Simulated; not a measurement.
# Co4Pd2O8, a composed functional: a self-consistent calculation at fixed positions

Program: an electronic-structure code (development build), plane waves with its own PAW datasets. The cell is a known structure type with other elements put in, then strained and with its atoms displaced. It was generated, and needn't be a real material.

## Input

Lengths are in Å, energies in eV and positions fractional. Keys for the starting density, mixing and convergence are left out.

```yaml
crystal:
  lattice:
    - [-0.018029, 4.127669, 4.077294]
    - [4.141753, -0.007187, 4.066452]
    - [4.152201, 4.127275, -0.017635]
  atoms:
    - { symbol: Co, position: [0.490976, 0.490869, 0.501925] }
    - { symbol: Co, position: [0.99602, 0.514526, 0.497654] }
    - { symbol: Co, position: [0.512631, 0.499453, 0.997968] }
    - { symbol: Co, position: [0.49655, 0.990347, 0.498229] }
    - { symbol: Pd, position: [0.877919, 0.878139, 0.861793] }
    - { symbol: Pd, position: [0.129097, 0.120954, 0.123511] }
    - { symbol: O, position: [0.240556, 0.250898, 0.255696] }
    - { symbol: O, position: [0.244027, 0.747386, 0.756381] }
    - { symbol: O, position: [0.23843, 0.269891, 0.750212] }
    - { symbol: O, position: [0.74715, 0.246336, 0.743008] }
    - { symbol: O, position: [0.757077, 0.23412, 0.259872] }
    - { symbol: O, position: [0.761309, 0.733647, 0.763112] }
    - { symbol: O, position: [0.24902, 0.738023, 0.267636] }
    - { symbol: O, position: [0.749951, 0.742547, 0.239293] }
kpoints:
  mp_grid: { grid: [4, 4, 4], shift: [0.0, 0.5, 0.0] }
magnetization:
  spin_polarized: false
scf:
  occupations: { method: cold, width: 0.0133 }
  lower_state_search: "off"
hamiltonian:
  pseudopotentials: { kind: paw }
  xc:
    exchange: { pbe: { weight: 1.0, kappa: 0.637, mu: 0.2032 } }
    correlation: lda
basis:
  ecutwfc: 420
```

## Result

- Free energy: -39173.4310 eV per cell, -2798.1022 eV per atom (its zero depends on the PAW datasets)
- Energy extrapolated to zero smearing: -39173.4306 eV per cell
- Valence electrons: 152
- k-points at the start of the run: 32
- Spin: not polarised

Electrons near each atom are the smooth valence density's integral over a sphere (radii in Å: Co 1.39, Pd 1.40, O 0.95). The spheres may overlap, only waves up to 11 Å⁻¹ are summed, and the values aren't ionic charges.

| Atom | Electrons |
|---|---|
| Co 1 | 17.02 |
| Co 2 | 16.94 |
| Co 3 | 16.76 |
| Co 4 | 16.70 |
| Pd 5 | 19.32 |
| Pd 6 | 18.95 |
| O 7 | 5.75 |
| O 8 | 5.78 |
| O 9 | 5.77 |
| O 10 | 5.78 |
| O 11 | 5.76 |
| O 12 | 5.84 |
| O 13 | 5.77 |
| O 14 | 5.74 |

Long-wave Fourier components of the smooth valence density, as its integral over the cell times exp(-iG·r), in electrons:

| h k l | d, Å | Re | Im |
|---|---|---|---|
| 1 0 0 | 4.771 | -7.32 | -0.08 |
| 0 0 1 | 4.771 | -9.89 | 0.89 |
| 0 1 0 | 4.754 | -9.56 | 1.39 |
| 1 1 1 | 4.743 | 6.38 | -2.41 |
| 0 1 1 | 4.156 | -0.51 | -1.61 |
| 1 0 1 | 4.131 | -1.04 | 2.46 |
| 1 1 0 | 4.081 | 0.45 | 1.04 |
| 1 -1 0 | 2.933 | 22.4 | -1.50 |
| 1 1 2 | 2.927 | -22.4 | -1.64 |
| 1 0 -1 | 2.922 | 22.3 | 0.87 |
| 0 1 -1 | 2.905 | 22.1 | -0.12 |
| 1 2 1 | 2.902 | -22.4 | 6.19 |
| 2 1 1 | 2.901 | -22.3 | 0.73 |
| 1 -1 -1 | 2.506 | 36.5 | -1.57 |

This state isn't known to be the ground state.
